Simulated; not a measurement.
# F6FeNb, PBE +U: a self-consistent calculation at fixed positions

Program: an electronic-structure code (development build), plane waves with its own PAW datasets. The cell matches entry 1000243 of the Crystallography Open Database, at 1.029 times its volume per atom.

## Input

Lengths are in Å, energies in eV and positions fractional. Keys for the starting density, mixing and convergence are left out.

```yaml
crystal:
  lattice:
    - [2.73620457, 1.57975037, 4.73593945]
    - [-2.73620457, 1.57975037, 4.73593945]
    - [0.0, -3.15950074, 4.73593945]
  atoms:
    - { symbol: F, position: [0.3454, 0.1687, 0.7457] }
    - { symbol: F, position: [0.7457, 0.3454, 0.1687] }
    - { symbol: F, position: [0.1687, 0.7457, 0.3454] }
    - { symbol: F, position: [0.6546, 0.8313, 0.2543] }
    - { symbol: F, position: [0.2543, 0.6546, 0.8313] }
    - { symbol: F, position: [0.8313, 0.2543, 0.6546] }
    - { symbol: Fe, position: [0.0, 0.0, 0.0] }
    - { symbol: Nb, position: [0.5, 0.5, 0.5] }
kpoints:
  mp_grid: { grid: [4, 4, 4], shift: [0.5, 0.5, 0.5] }
magnetization:
  spin_polarized: true
scf:
  occupations: { method: gaussian, width: 0.0101 }
hamiltonian:
  pseudopotentials: { kind: paw }
  xc: pbe
  hubbard:
    projectors: all-electron-ortho-atomic
    sites: [{ species: Fe, l: d, u_eff: 5.34 }]
basis:
  ecutwfc: 420
```

## Result

- Free energy: -13886.1829 eV per cell, -1735.7729 eV per atom (its zero depends on the PAW datasets)
- Energy extrapolated to zero smearing: -13886.1829 eV per cell
- Valence electrons: 71
- k-points at the start of the run: 32 (the crystal's symmetry wasn't imposed)
- Spin: collinear
- Total spin moment of the cell: about 3.0 μB

Electrons near each atom are the smooth valence density's integral over a sphere (radii in Å: F 0.96, Fe 1.40, Nb 1.40). The spheres may overlap, only waves up to 11 Å⁻¹ are summed, and the values aren't ionic charges. The spin moments are the program's own, from other spheres that don't overlap.

| Atom | Electrons | Spin moment, μB |
|---|---|---|
| F 1 | 6.75 | 0.00 |
| F 2 | 6.74 | 0.01 |
| F 3 | 6.74 | 0.01 |
| F 4 | 6.75 | 0.00 |
| F 5 | 6.74 | 0.01 |
| F 6 | 6.74 | 0.01 |
| Fe 7 | 15.18 | 3.49 |
| Nb 8 | 11.84 | -0.47 |

Eigenvalues of the Hubbard occupation matrices (spin up; spin down):

- Fe 7 3d: 0.99 0.99 1.00 1.00 1.00; 0.03 0.03 0.06 0.08 0.99

Long-wave Fourier components of the smooth valence density, as its integral over the cell times exp(-iG·r), in electrons:

| h k l | d, Å | Re | Im |
|---|---|---|---|
| 1 1 1 | 4.736 | 1.68 | 0.00 |
| 0 0 1 | 4.496 | 2.80 | 0.00 |
| 0 1 0 | 4.496 | 2.86 | 0.00 |
| 1 0 0 | 4.496 | 2.86 | 0.00 |
| 1 1 0 | 3.942 | 29.5 | 0.00 |
| 1 0 1 | 3.942 | 29.6 | 0.00 |
| 0 1 1 | 3.942 | 29.5 | 0.00 |
| 1 1 2 | 2.842 | 9.97 | 0.00 |
| 1 2 1 | 2.842 | 9.88 | 0.00 |
| 2 1 1 | 2.842 | 9.88 | 0.00 |
| 0 1 -1 | 2.736 | 3.71 | 0.00 |
| 1 0 -1 | 2.736 | 3.68 | 0.00 |
| 1 -1 0 | 2.736 | 3.59 | 0.00 |
| 2 2 1 | 2.437 | 5.11 | 0.00 |

This state isn't known to be the ground state.
